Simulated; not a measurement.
# YbS2Tl, PBE: a self-consistent calculation at fixed positions

Program: an electronic-structure code (development build), plane waves with its own PAW datasets. The cell is a known structure type with other elements put in, then strained and with its atoms displaced. It was generated, and needn't be a real material.

## Input

Lengths are in Å, energies in eV and positions fractional. Keys for the starting density, mixing and convergence are left out.

```yaml
crystal:
  lattice:
    - [1.791949, 3.18151, -0.041476]
    - [-1.841521, 3.210131, -0.048979]
    - [0.030759, -2.229634, 7.251793]
  atoms:
    - { symbol: Yb, position: [0.468477, 0.535514, 0.482829] }
    - { symbol: S, position: [0.146818, 0.269895, 0.693867] }
    - { symbol: S, position: [0.796383, 0.776981, 0.334769] }
    - { symbol: Tl, position: [0.957825, 0.033329, 0.98466] }
kpoints:
  mp_grid: { grid: [6, 6, 3], shift: [0.5, 0.5, 0.5] }
magnetization:
  spin_polarized: false
scf:
  occupations: { method: fermi_dirac }
  lower_state_search: "off"
hamiltonian:
  pseudopotentials: { kind: paw }
  xc: pbe
basis:
  ecutwfc: 420
```

## Result

- Free energy: -27046.2082 eV per cell, -6761.5521 eV per atom (its zero depends on the PAW datasets)
- Energy extrapolated to zero smearing: -27046.1368 eV per cell
- Valence electrons: 49
- k-points at the start of the run: 54
- Spin: not polarised

Electrons near each atom are the smooth valence density's integral over a sphere (radii in Å: Yb 1.40, S 1.32, Tl 1.40). The spheres may overlap, only waves up to 11 Å⁻¹ are summed, and the values aren't ionic charges.

| Atom | Electrons |
|---|---|
| Yb 1 | 22.65 |
| S 2 | 5.46 |
| S 3 | 5.73 |
| Tl 4 | 11.20 |

Long-wave Fourier components of the smooth valence density, as its integral over the cell times exp(-iG·r), in electrons:

| h k l | d, Å | Re | Im |
|---|---|---|---|
| 0 0 1 | 7.220 | -15.1 | -0.88 |
| 0 0 2 | 3.610 | 21.4 | 6.23 |
| 1 1 -1 | 3.173 | -9.75 | 1.89 |
| 0 1 0 | 3.138 | -9.18 | 2.24 |
| 1 0 0 | 3.100 | -6.90 | -0.92 |
| 0 1 -1 | 3.065 | 17.4 | -7.26 |
| 1 1 0 | 3.041 | 18.7 | -0.17 |
| 1 0 -1 | 3.022 | 18.1 | 1.23 |
| 1 1 -2 | 2.785 | 25.8 | -3.65 |
| 0 1 1 | 2.721 | 25.3 | -3.46 |
| 1 0 1 | 2.702 | 23.0 | 6.95 |
| 0 1 -2 | 2.584 | -5.08 | 4.17 |
| 1 0 -2 | 2.554 | -7.57 | 1.23 |
| 1 1 1 | 2.538 | -5.94 | -0.54 |

This state isn't known to be the ground state.
